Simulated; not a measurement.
# TbAgK2F6, r2SCAN: a self-consistent calculation at fixed positions

Program: an electronic-structure code (development build), plane waves with its own PAW datasets. The cell is a known structure type with other elements put in, at an estimated volume. It was generated, and needn't be a real material.

## Input

Lengths are in Å, energies in eV and positions fractional. Keys for the starting density, mixing and convergence are left out.

```yaml
crystal:
  lattice:
    - [0.0, 4.57803601, 4.57803601]
    - [4.57803601, 0.0, 4.57803601]
    - [4.57803601, 4.57803601, 0.0]
  atoms:
    - { symbol: Tb, position: [0.0, 0.0, 0.0], spin: -4.22 }
    - { symbol: Ag, position: [0.5, 0.5, 0.5] }
    - { symbol: K, position: [0.25, 0.25, 0.25] }
    - { symbol: K, position: [0.75, 0.75, 0.75] }
    - { symbol: F, position: [0.754475936, 0.245524064, 0.245524064] }
    - { symbol: F, position: [0.245524064, 0.754475936, 0.754475936] }
    - { symbol: F, position: [0.245524064, 0.754475936, 0.245524064] }
    - { symbol: F, position: [0.754475936, 0.245524064, 0.754475936] }
    - { symbol: F, position: [0.245524064, 0.245524064, 0.754475936] }
    - { symbol: F, position: [0.754475936, 0.754475936, 0.245524064] }
kpoints:
  mp_grid: { grid: [4, 4, 4], shift: [0.0, 0.0, 0.0] }
magnetization:
  spin_polarized: true
scf:
  occupations: { method: fermi_dirac, width: 0.0651 }
  lower_state_search: "off"
hamiltonian:
  pseudopotentials: { kind: paw }
  xc: r2scan
basis:
  ecutwfc: 500
```

## Result

- Free energy: -25517.7236 eV per cell, -2551.7724 eV per atom (its zero depends on the PAW datasets)
- Valence electrons: 98
- Spin: collinear
- Total spin moment of the cell: about -6.0 μB

Electrons near each atom are the smooth valence density's integral over a sphere (radii in Å: Tb 1.40, Ag 1.40, K 1.40, F 0.96). The spheres may overlap, only waves up to 11 Å⁻¹ are summed, and the values aren't ionic charges. The spin moments are the program's own, from other spheres that don't overlap.

| Atom | Electrons | Spin moment, μB |
|---|---|---|
| Tb 1 | 16.73 | -5.87 |
| Ag 2 | 17.94 | -0.01 |
| K 3 | 7.77 | 0.00 |
| K 4 | 7.77 | 0.00 |
| F 5 | 6.72 | 0.00 |
| F 6 | 6.72 | 0.00 |
| F 7 | 6.72 | 0.00 |
| F 8 | 6.72 | 0.00 |
| F 9 | 6.72 | 0.00 |
| F 10 | 6.72 | 0.00 |

Long-wave Fourier components of the smooth valence density, as its integral over the cell times exp(-iG·r), in electrons:

| h k l | d, Å | Re | Im |
|---|---|---|---|
| 0 0 1 | 5.286 | 0.09 | 0.00 |
| 0 1 0 | 5.286 | 0.09 | 0.00 |
| 1 0 0 | 5.286 | 0.09 | 0.00 |
| 1 1 1 | 5.286 | 0.09 | 0.00 |
| 0 1 1 | 4.578 | 30.0 | 0.00 |
| 1 0 1 | 4.578 | 30.0 | 0.00 |
| 1 1 0 | 4.578 | 30.0 | 0.00 |
| 0 1 -1 | 3.237 | 24.8 | 0.00 |
| 1 0 -1 | 3.237 | 24.8 | 0.00 |
| 1 1 2 | 3.237 | 24.8 | 0.00 |
| 1 2 1 | 3.237 | 24.8 | 0.00 |
| 1 -1 0 | 3.237 | 24.8 | 0.00 |
| 2 1 1 | 3.237 | 24.8 | 0.00 |
| 0 1 2 | 2.761 | -1.47 | 0.00 |

This state isn't known to be the ground state. An open f shell has many self-consistent states, and a run often ends in a higher one.
